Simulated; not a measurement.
# Te6CdSn, r2SCAN: a self-consistent calculation at fixed positions

Program: an electronic-structure code (development build), plane waves with its own PAW datasets. The cell is a known structure type with other elements put in, then strained and with its atoms displaced. It was generated, and needn't be a real material.

## Input

Lengths are in Å, energies in eV and positions fractional. Keys for the starting density, mixing and convergence are left out.

```yaml
crystal:
  lattice:
    - [-4.252146, 4.380894, 3.585708]
    - [4.31056, -4.302563, 3.562118]
    - [4.312243, 4.362659, -3.492934]
  atoms:
    - { symbol: Te, position: [0.493539, 0.980671, 0.504223] }
    - { symbol: Te, position: [0.958717, 0.466566, 0.491077] }
    - { symbol: Cd, position: [0.488621, 0.48329, 0.005063] }
    - { symbol: Sn, position: [0.983846, 0.998742, 0.966827] }
    - { symbol: Te, position: [0.899583, 0.917914, 0.376413] }
    - { symbol: Te, position: [0.03359, 0.406175, 0.98029] }
    - { symbol: Te, position: [0.631656, 0.669281, 0.704444] }
    - { symbol: Te, position: [0.441669, 0.080467, 0.96174] }
kpoints:
  mp_grid: { grid: [3, 3, 3], shift: [0.5, 0.5, 0.5] }
magnetization:
  spin_polarized: false
scf:
  occupations: { method: cold, width: 0.0305 }
  lower_state_search: "off"
hamiltonian:
  pseudopotentials: { kind: paw }
  xc: r2scan
basis:
  ecutwfc: 500
```

## Result

- Free energy: -56272.4063 eV per cell, -7034.0508 eV per atom (its zero depends on the PAW datasets)
- Energy extrapolated to zero smearing: -56272.4058 eV per cell
- Valence electrons: 130
- k-points at the start of the run: 14
- Spin: not polarised

Electrons near each atom are the smooth valence density's integral over a sphere (radii in Å: Te 1.40, Cd 1.40, Sn 1.40). The spheres may overlap, only waves up to 11 Å⁻¹ are summed, and the values aren't ionic charges.

| Atom | Electrons |
|---|---|
| Te 1 | 13.84 |
| Te 2 | 13.84 |
| Cd 3 | 18.75 |
| Sn 4 | 12.52 |
| Te 5 | 13.94 |
| Te 6 | 14.04 |
| Te 7 | 14.40 |
| Te 8 | 14.02 |

Long-wave Fourier components of the smooth valence density, as its integral over the cell times exp(-iG·r), in electrons:

| h k l | d, Å | Re | Im |
|---|---|---|---|
| 0 0 1 | 6.180 | 15.3 | 10.0 |
| 1 -1 0 | 6.097 | 10.9 | 5.08 |
| 1 0 0 | 5.591 | -4.05 | 13.0 |
| 0 1 0 | 5.545 | -0.01 | 1.47 |
| 0 1 -1 | 5.475 | -7.98 | -13.2 |
| 1 0 -1 | 5.459 | -7.55 | -3.04 |
| 1 -1 1 | 4.371 | 21.7 | -0.12 |
| 1 -1 -1 | 4.311 | 23.4 | -4.06 |
| 1 1 -1 | 3.573 | 4.89 | 12.0 |
| 1 0 1 | 3.476 | -10.9 | -27.3 |
| 0 1 1 | 3.449 | -14.1 | -24.5 |
| 2 -1 0 | 3.425 | -8.40 | 29.2 |
| 0 1 -2 | 3.399 | -5.67 | -36.6 |
| 1 -2 0 | 3.393 | 1.32 | -31.2 |

This state isn't known to be the ground state.
